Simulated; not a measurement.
# Os4Br8, r2SCAN: a self-consistent calculation at fixed positions

Program: an electronic-structure code (development build), plane waves with its own PAW datasets. The cell is a known structure type with other elements put in, then strained and with its atoms displaced. It was generated, and needn't be a real material.

## Input

Lengths are in Å, energies in eV and positions fractional. Keys for the starting density, mixing and convergence are left out.

```yaml
crystal:
  lattice:
    - [7.385277, 0.021626, -0.048297]
    - [0.021626, 7.292999, 0.011606]
    - [-0.048297, 0.011606, 7.318886]
  atoms:
    - { symbol: Os, position: [0.040581, 0.995814, 0.975474] }
    - { symbol: Os, position: [0.466808, 0.982954, 0.484112] }
    - { symbol: Os, position: [0.50342, 0.531331, 0.002569] }
    - { symbol: Os, position: [0.026203, 0.477708, 0.517782] }
    - { symbol: Br, position: [0.690392, 0.634753, 0.649644] }
    - { symbol: Br, position: [0.843335, 0.33956, 0.157103] }
    - { symbol: Br, position: [0.105511, 0.932725, 0.391145] }
    - { symbol: Br, position: [0.360755, 0.143973, 0.875727] }
    - { symbol: Br, position: [0.374362, 0.342553, 0.417948] }
    - { symbol: Br, position: [0.159081, 0.608919, 0.828415] }
    - { symbol: Br, position: [0.863254, 0.082643, 0.582121] }
    - { symbol: Br, position: [0.607378, 0.862741, 0.049062] }
kpoints:
  mp_grid: { grid: [3, 3, 3], shift: [0.0, 0.5, 0.0] }
magnetization:
  spin_polarized: false
scf:
  occupations: { method: fermi_dirac }
  lower_state_search: "off"
hamiltonian:
  pseudopotentials: { kind: paw }
  xc: r2scan
basis:
  ecutwfc: 500
```

## Result

- Free energy: -67913.9951 eV per cell, -5659.4996 eV per atom (its zero depends on the PAW datasets)
- Energy extrapolated to zero smearing: -67913.8102 eV per cell
- Valence electrons: 120
- k-points at the start of the run: 14
- Spin: not polarised

Electrons near each atom are the smooth valence density's integral over a sphere (radii in Å: Os 1.40, Br 1.40). The spheres may overlap, only waves up to 11 Å⁻¹ are summed, and the values aren't ionic charges.

| Atom | Electrons |
|---|---|
| Os 1 | 14.09 |
| Os 2 | 14.12 |
| Os 3 | 14.16 |
| Os 4 | 14.14 |
| Br 5 | 5.93 |
| Br 6 | 5.91 |
| Br 7 | 5.97 |
| Br 8 | 5.96 |
| Br 9 | 5.95 |
| Br 10 | 5.97 |
| Br 11 | 5.97 |
| Br 12 | 5.98 |

Long-wave Fourier components of the smooth valence density, as its integral over the cell times exp(-iG·r), in electrons:

| h k l | d, Å | Re | Im |
|---|---|---|---|
| 1 0 0 | 7.385 | -0.11 | -7.30 |
| 0 0 1 | 7.318 | -2.47 | 5.88 |
| 0 1 0 | 7.293 | 3.40 | 0.17 |
| 1 0 -1 | 5.233 | -7.70 | -1.30 |
| 1 1 0 | 5.204 | -1.21 | -9.02 |
| 0 1 1 | 5.174 | -5.73 | 2.70 |
| 1 -1 0 | 5.174 | 4.00 | 0.71 |
| 1 0 1 | 5.164 | -3.59 | 4.94 |
| 0 1 -1 | 5.157 | 3.86 | 8.03 |
| 1 1 -1 | 4.255 | 38.0 | -1.42 |
| 1 -1 -1 | 4.248 | 33.4 | -3.22 |
| 1 1 1 | 4.227 | 30.5 | -8.01 |
| 1 -1 1 | 4.202 | 32.0 | 1.91 |
| 2 0 0 | 3.692 | 34.4 | -3.46 |

This state isn't known to be the ground state.
